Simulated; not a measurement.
# CuCd2P2O8, PBE: a self-consistent calculation at fixed positions

Program: an electronic-structure code (development build), plane waves with its own PAW datasets. The cell matches entry 2016837 of the Crystallography Open Database, at 1.036 times its volume per atom.

## Input

Lengths are in Å, energies in eV and positions fractional. Keys for the starting density, mixing and convergence are left out.

```yaml
crystal:
  lattice:
    - [4.854426, 0.0, 0.0]
    - [1.937906, 5.302455, 0.0]
    - [0.435292, 1.804308, 6.542275]
  atoms:
    - { symbol: Cu, position: [0.0, 0.0, 0.0] }
    - { symbol: Cd, position: [0.2932, 0.28014, 0.31066] }
    - { symbol: Cd, position: [0.7068, 0.71986, 0.68934] }
    - { symbol: P, position: [0.37203, 0.3199, 0.78682] }
    - { symbol: P, position: [0.62797, 0.6801, 0.21318] }
    - { symbol: O, position: [0.798, 0.3928, 0.3243] }
    - { symbol: O, position: [0.202, 0.6072, 0.6757] }
    - { symbol: O, position: [0.311, 0.6921, 0.1636] }
    - { symbol: O, position: [0.689, 0.3079, 0.8364] }
    - { symbol: O, position: [0.2297, 0.2256, 0.9932] }
    - { symbol: O, position: [0.7703, 0.7744, 0.0068] }
    - { symbol: O, position: [0.3801, 0.1346, 0.6523] }
    - { symbol: O, position: [0.6199, 0.8654, 0.3477] }
kpoints:
  mp_grid: { grid: [4, 4, 3], shift: [0.0, 0.0, 0.0] }
magnetization:
  spin_polarized: false
scf:
  occupations: { method: tetrahedron }
  lower_state_search: "off"
hamiltonian:
  pseudopotentials: { kind: paw }
  xc: pbe
basis:
  ecutwfc: 420
```

## Result

- Free energy: -29187.0240 eV per cell, -2245.1557 eV per atom (its zero depends on the PAW datasets)
- Valence electrons: 117
- k-points at the start of the run: 26
- Spin: not polarised

Electrons near each atom are the smooth valence density's integral over a sphere (radii in Å: Cu 1.40, Cd 1.40, P 1.39, O 0.95). The spheres may overlap, only waves up to 11 Å⁻¹ are summed, and the values aren't ionic charges.

| Atom | Electrons |
|---|---|
| Cu 1 | 18.85 |
| Cd 2 | 18.60 |
| Cd 3 | 18.60 |
| P 4 | 9.39 |
| P 5 | 9.39 |
| O 6 | 5.85 |
| O 7 | 5.85 |
| O 8 | 5.86 |
| O 9 | 5.86 |
| O 10 | 5.88 |
| O 11 | 5.88 |
| O 12 | 5.87 |
| O 13 | 5.87 |

Long-wave Fourier components of the smooth valence density, as the integral over the cell of the density times exp(-iG·r), in electrons:

| h k l | d, Å | Re | Im |
|---|---|---|---|
| 0 0 1 | 6.542 | 11.5 | 0.00 |
| 0 1 0 | 5.112 | 4.26 | 0.00 |
| 0 1 1 | 4.676 | 2.41 | 0.00 |
| 1 0 0 | 4.557 | -3.48 | 0.00 |
| 1 1 0 | 4.178 | -20.3 | 0.00 |
| 1 1 1 | 3.866 | 24.4 | 0.00 |
| 1 0 -1 | 3.797 | 37.6 | 0.00 |
| 1 0 1 | 3.684 | 2.99 | 0.00 |
| 0 1 -1 | 3.591 | 31.0 | 0.00 |
| 0 0 2 | 3.271 | -12.5 | 0.00 |
| 1 1 -1 | 3.255 | 23.9 | 0.00 |
| 0 1 2 | 3.163 | 51.7 | 0.00 |
| 1 -1 0 | 2.942 | 38.6 | 0.00 |
| 1 -1 -1 | 2.876 | 6.86 | 0.00 |

This state isn't known to be the ground state.
